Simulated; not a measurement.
# Se12Al8, a composed functional: a self-consistent calculation at fixed positions

Program: an electronic-structure code (development build), plane waves with its own PAW datasets. The cell is strained, with displaced atoms. It was generated, and needn't be a real material.

## Input

Lengths are in Å, energies in eV and positions fractional. Keys for the starting density, mixing and convergence are left out.

```yaml
crystal:
  lattice:
    - [6.203576, 10.405643, 0.196649]
    - [5.76729, -3.216154, -0.129184]
    - [3.855784, -0.029174, -6.477536]
  atoms:
    - { symbol: Se, position: [0.373059, 0.955001, 0.003606] }
    - { symbol: Se, position: [0.876219, 0.460636, 0.997253] }
    - { symbol: Se, position: [0.287029, 0.041645, 0.498475] }
    - { symbol: Se, position: [0.795523, 0.54229, 0.499089] }
    - { symbol: Se, position: [0.040487, 0.955786, 0.000672] }
    - { symbol: Se, position: [0.541936, 0.453438, 0.998038] }
    - { symbol: Se, position: [0.458051, 0.54267, 0.501902] }
    - { symbol: Se, position: [0.956709, 0.041626, 0.50189] }
    - { symbol: Se, position: [0.207495, 0.464847, 0.004725] }
    - { symbol: Se, position: [0.707339, 0.963168, 0.997643] }
    - { symbol: Se, position: [0.126275, 0.54451, 0.491462] }
    - { symbol: Se, position: [0.622391, 0.050011, 0.498769] }
    - { symbol: Al, position: [0.227026, 0.848952, 0.872272] }
    - { symbol: Al, position: [0.730018, 0.361198, 0.86881] }
    - { symbol: Al, position: [0.312998, 0.766719, 0.374257] }
    - { symbol: Al, position: [0.812281, 0.279982, 0.375732] }
    - { symbol: Al, position: [0.063262, 0.364593, 0.870552] }
    - { symbol: Al, position: [0.560377, 0.857411, 0.873582] }
    - { symbol: Al, position: [0.148688, 0.270727, 0.37728] }
    - { symbol: Al, position: [0.642243, 0.769328, 0.371041] }
kpoints:
  mp_grid: { grid: [2, 3, 3], shift: [0.0, 0.5, 0.0] }
magnetization:
  spin_polarized: false
scf:
  occupations: { method: fermi_dirac }
  lower_state_search: "off"
hamiltonian:
  pseudopotentials: { kind: paw }
  xc: { exchange: { rpbe: 0.17, b88: 0.83 }, correlation: pbe }
basis:
  ecutwfc: 420
```

## Result

- Free energy: -70088.7223 eV per cell, -3504.4361 eV per atom (its zero depends on the PAW datasets)
- Energy extrapolated to zero smearing: -70088.7220 eV per cell
- Valence electrons: 216
- k-points at the start of the run: 10
- Spin: not polarised

Electrons near each atom are the smooth valence density's integral over a sphere (radii in Å: Se 1.40, Al 1.40). The spheres may overlap, only waves up to 11 Å⁻¹ are summed, and the values aren't ionic charges.

| Atom | Electrons |
|---|---|
| Se 1 | 15.17 |
| Se 2 | 15.16 |
| Se 3 | 15.26 |
| Se 4 | 15.23 |
| Se 5 | 15.04 |
| Se 6 | 15.06 |
| Se 7 | 15.08 |
| Se 8 | 15.04 |
| Se 9 | 15.26 |
| Se 10 | 15.21 |
| Se 11 | 15.20 |
| Se 12 | 15.14 |
| Al 13 | 2.29 |
| Al 14 | 2.25 |
| Al 15 | 2.25 |
| Al 16 | 2.24 |
| Al 17 | 2.15 |
| Al 18 | 2.19 |
| Al 19 | 2.31 |
| Al 20 | 2.15 |

Long-wave Fourier components of the smooth valence density, as its integral over the cell times exp(-iG·r), in electrons:

| h k l | d, Å | Re | Im |
|---|---|---|---|
| 1 0 0 | 11.690 | 0.68 | -0.52 |
| 0 0 1 | 6.440 | -0.09 | -0.84 |
| 1 0 1 | 6.391 | -1.88 | -0.08 |
| 0 1 1 | 5.932 | 0.27 | 1.35 |
| 2 0 0 | 5.845 | -3.67 | -4.41 |
| 0 1 0 | 5.817 | -0.48 | 0.25 |
| 1 1 1 | 5.616 | 0.64 | 1.84 |
| 1 -1 0 | 5.427 | -5.65 | 2.81 |
| 1 0 -1 | 5.105 | 1.35 | 0.58 |
| 2 0 1 | 5.032 | 2.26 | 0.08 |
| 1 -1 -1 | 5.015 | -4.22 | -1.24 |
| 1 1 0 | 5.013 | 2.19 | -4.53 |
| 2 1 1 | 4.488 | 1.58 | -0.20 |
| 2 -1 0 | 4.345 | 0.94 | -0.57 |

This state isn't known to be the ground state.
